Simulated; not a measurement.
# V4Dy4Ge4, a composed functional: a self-consistent calculation at fixed positions

Program: an electronic-structure code (development build), plane waves with its own PAW datasets. The cell is a known structure type with other elements put in, at an estimated volume. It was generated, and needn't be a real material.

## Input

Lengths are in Å, energies in eV and positions fractional. Keys for the starting density, mixing and convergence are left out.

```yaml
crystal:
  lattice:
    - [6.93372452, 0.0, 0.0]
    - [0.0, 4.32217831, 0.0]
    - [0.0, 0.0, 7.25134109]
  atoms:
    - { symbol: V, position: [0.34547, 0.25, 0.43771] }
    - { symbol: V, position: [0.15453, 0.75, 0.93771] }
    - { symbol: V, position: [0.84547, 0.25, 0.06229] }
    - { symbol: V, position: [0.65453, 0.75, 0.56229] }
    - { symbol: Dy, position: [0.00745, 0.25, 0.6919] }
    - { symbol: Dy, position: [0.49255, 0.75, 0.1919] }
    - { symbol: Dy, position: [0.50745, 0.25, 0.8081] }
    - { symbol: Dy, position: [0.99255, 0.75, 0.3081] }
    - { symbol: Ge, position: [0.20722, 0.25, 0.10653] }
    - { symbol: Ge, position: [0.29278, 0.75, 0.60653] }
    - { symbol: Ge, position: [0.70722, 0.25, 0.39347] }
    - { symbol: Ge, position: [0.79278, 0.75, 0.89347] }
kpoints:
  mp_grid: { grid: [3, 4, 3], shift: [0.0, 0.5, 0.0] }
magnetization:
  spin_polarized: false
scf:
  occupations: { method: fermi_dirac }
  lower_state_search: standard
hamiltonian:
  pseudopotentials: { kind: paw }
  xc: { exchange: r2scan, correlation: pbesol }
basis:
  ecutwfc: 500
```

## Result

- Free energy: -71418.4827 eV per cell, -5951.5402 eV per atom (its zero depends on the PAW datasets)
- Energy extrapolated to zero smearing: -71417.8541 eV per cell
- Valence electrons: 188
- k-points at the start of the run: 18 (the crystal's symmetry wasn't imposed)
- Spin: not polarised

Electrons near each atom are the smooth valence density's integral over a sphere (radii in Å: V 1.40, Dy 1.40, Ge 1.40). The spheres may overlap, only waves up to 11 Å⁻¹ are summed, and the values aren't ionic charges.

| Atom | Electrons |
|---|---|
| V 1 | 12.32 |
| V 2 | 12.32 |
| V 3 | 12.32 |
| V 4 | 12.32 |
| Dy 5 | 17.98 |
| Dy 6 | 17.98 |
| Dy 7 | 17.98 |
| Dy 8 | 17.98 |
| Ge 9 | 13.43 |
| Ge 10 | 13.43 |
| Ge 11 | 13.43 |
| Ge 12 | 13.43 |

Long-wave Fourier components of the smooth valence density, as its integral over the cell times exp(-iG·r), in electrons:

| h k l | d, Å | Re | Im |
|---|---|---|---|
| 1 0 1 | 5.011 | 9.34 | 0.00 |
| 1 0 -1 | 5.011 | 9.34 | 0.00 |
| 0 1 1 | 3.713 | 12.3 | 0.00 |
| 0 1 -1 | 3.713 | -12.3 | 0.00 |
| 0 0 2 | 3.626 | -5.70 | 0.00 |
| 2 0 0 | 3.467 | 5.69 | 0.00 |
| 1 1 1 | 3.273 | -3.00 | 0.00 |
| 1 1 -1 | 3.273 | -3.00 | 0.00 |
| 1 -1 1 | 3.273 | 2.97 | 0.00 |
| 1 -1 -1 | 3.273 | 2.97 | 0.00 |
| 1 0 2 | 3.213 | -19.5 | 0.00 |
| 1 0 -2 | 3.213 | 19.5 | 0.00 |
| 2 0 1 | 3.128 | 4.02 | 0.00 |
| 2 0 -1 | 3.128 | -4.02 | 0.00 |

This state isn't known to be the ground state.
